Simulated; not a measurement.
# CaHg2, r2SCAN: a self-consistent calculation at fixed positions

Program: an electronic-structure code (development build), plane waves with its own PAW datasets. The cell is a known structure type with other elements put in, at an estimated volume. It was generated, and needn't be a real material.

## Input

Lengths are in Å, energies in eV and positions fractional. Keys for the starting density, mixing and convergence are left out.

```yaml
crystal:
  lattice:
    - [5.100155, 0.0, 0.0]
    - [-2.550077, 4.416867, 0.0]
    - [0.0, 0.0, 3.301303]
  atoms:
    - { symbol: Ca, position: [0.0, 0.0, 0.0] }
    - { symbol: Hg, position: [0.3333, 0.6667, 0.5] }
    - { symbol: Hg, position: [0.6666, 0.3333, 0.5] }
kpoints:
  mp_grid: { grid: [4, 4, 5], shift: [0.0, 0.0, 0.5] }
magnetization:
  spin_polarized: false
scf:
  occupations: { method: fermi_dirac }
  lower_state_search: "off"
hamiltonian:
  pseudopotentials: { kind: paw }
  xc: r2scan
basis:
  ecutwfc: 500
```

## Result

- Free energy: -29478.7684 eV per cell, -9826.2561 eV per atom (its zero depends on the PAW datasets)
- Energy extrapolated to zero smearing: -29478.7457 eV per cell
- Valence electrons: 50
- k-points at the start of the run: 21
- Spin: not polarised

Electrons near each atom are the smooth valence density's integral over a sphere (radii in Å: Ca 1.40, Hg 1.40). The spheres may overlap, only waves up to 11 Å⁻¹ are summed, and the values aren't ionic charges.

| Atom | Electrons |
|---|---|
| Ca 1 | 8.38 |
| Hg 2 | 18.64 |
| Hg 3 | 18.64 |

Long-wave Fourier components of the smooth valence density, as the integral over the cell of the density times exp(-iG·r), in electrons:

| h k l | d, Å | Re | Im |
|---|---|---|---|
| 0 1 0 | 4.417 | -8.71 | 0.00 |
| 1 0 0 | 4.417 | -8.72 | -0.01 |
| 1 -1 0 | 4.417 | -8.72 | -0.01 |
| 0 0 1 | 3.301 | -21.1 | 0.00 |
| 0 1 1 | 2.644 | 16.1 | 0.00 |
| 0 1 -1 | 2.644 | 16.1 | 0.00 |
| 1 0 1 | 2.644 | 16.1 | 0.00 |
| 1 0 -1 | 2.644 | 16.1 | 0.00 |
| 1 -1 1 | 2.644 | 16.1 | 0.00 |
| 1 -1 -1 | 2.644 | 16.1 | 0.00 |
| 1 1 0 | 2.550 | 26.1 | 0.01 |
| 1 -2 0 | 2.550 | 26.1 | 0.01 |
| 2 -1 0 | 2.550 | 26.1 | 0.01 |
| 0 2 0 | 2.208 | -4.85 | 0.00 |

This state isn't known to be the ground state.
